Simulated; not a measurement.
# H8Na2Ga2, PBE: a self-consistent calculation at fixed positions

Program: an electronic-structure code (development build), plane waves with its own PAW datasets. The cell is strained, with displaced atoms. It was generated, and needn't be a real material.

## Input

Lengths are in Å, energies in eV and positions fractional. Keys for the starting density, mixing and convergence are left out.

```yaml
crystal:
  lattice:
    - [3.562988, 3.386301, 0.144915]
    - [3.483993, -3.300376, 0.092501]
    - [-0.23815, -0.057188, -7.067343]
  atoms:
    - { symbol: H, position: [0.170192, 0.206877, 0.744035] }
    - { symbol: H, position: [0.814329, 0.818398, 0.245845] }
    - { symbol: H, position: [0.192349, 0.178839, 0.256964] }
    - { symbol: H, position: [0.813424, 0.835969, 0.749924] }
    - { symbol: H, position: [0.685387, 0.306968, 0.574378] }
    - { symbol: H, position: [0.307424, 0.679539, 0.073065] }
    - { symbol: H, position: [0.315448, 0.682504, 0.432364] }
    - { symbol: H, position: [0.687074, 0.31602, 0.93075] }
    - { symbol: Na, position: [0.355841, 0.640045, 0.73996] }
    - { symbol: Na, position: [0.650036, 0.351264, 0.252652] }
    - { symbol: Ga, position: [0.842754, 0.1668, 0.758913] }
    - { symbol: Ga, position: [0.165869, 0.843016, 0.245402] }
kpoints:
  mp_grid: { grid: [4, 4, 3], shift: [0.0, 0.0, 0.5] }
magnetization:
  spin_polarized: false
scf:
  occupations: { method: fermi_dirac }
  lower_state_search: "off"
hamiltonian:
  pseudopotentials: { kind: paw }
  xc: pbe
basis:
  ecutwfc: 420
```

## Result

- Free energy: -10666.8293 eV per cell, -888.9024 eV per atom (its zero depends on the PAW datasets)
- Energy extrapolated to zero smearing: -10666.8293 eV per cell
- Valence electrons: 52
- k-points at the start of the run: 26
- Spin: not polarised

Electrons near each atom are the smooth valence density's integral over a sphere (radii in Å: H 0.66, Na 1.40, Ga 1.40). The spheres may overlap, only waves up to 11 Å⁻¹ are summed, and the values aren't ionic charges.

| Atom | Electrons |
|---|---|
| H 1 | 0.67 |
| H 2 | 0.64 |
| H 3 | 0.67 |
| H 4 | 0.67 |
| H 5 | 0.68 |
| H 6 | 0.68 |
| H 7 | 0.67 |
| H 8 | 0.68 |
| Na 9 | 8.19 |
| Na 10 | 8.19 |
| Ga 11 | 12.48 |
| Ga 12 | 12.36 |

Long-wave Fourier components of the smooth valence density, as the integral over the cell of the density times exp(-iG·r), in electrons:

| h k l | d, Å | Re | Im |
|---|---|---|---|
| 0 0 1 | 7.055 | 0.28 | -0.01 |
| 1 0 0 | 4.903 | 2.46 | -0.10 |
| 0 1 0 | 4.790 | 2.13 | -0.74 |
| 1 0 -1 | 4.139 | 8.35 | 0.24 |
| 0 1 -1 | 4.029 | -6.85 | 0.45 |
| 1 0 1 | 3.922 | -6.40 | 0.94 |
| 0 1 1 | 3.900 | 8.20 | -1.31 |
| 0 0 2 | 3.527 | -34.7 | -0.23 |
| 1 1 0 | 3.517 | 34.7 | -0.79 |
| 1 -1 0 | 3.342 | -11.1 | 0.41 |
| 1 1 -1 | 3.235 | 0.51 | -0.02 |
| 1 1 1 | 3.066 | -0.01 | 0.03 |
| 1 -1 -1 | 3.038 | 28.3 | -0.63 |
| 1 -1 1 | 3.003 | -28.7 | 0.34 |

This state isn't known to be the ground state.
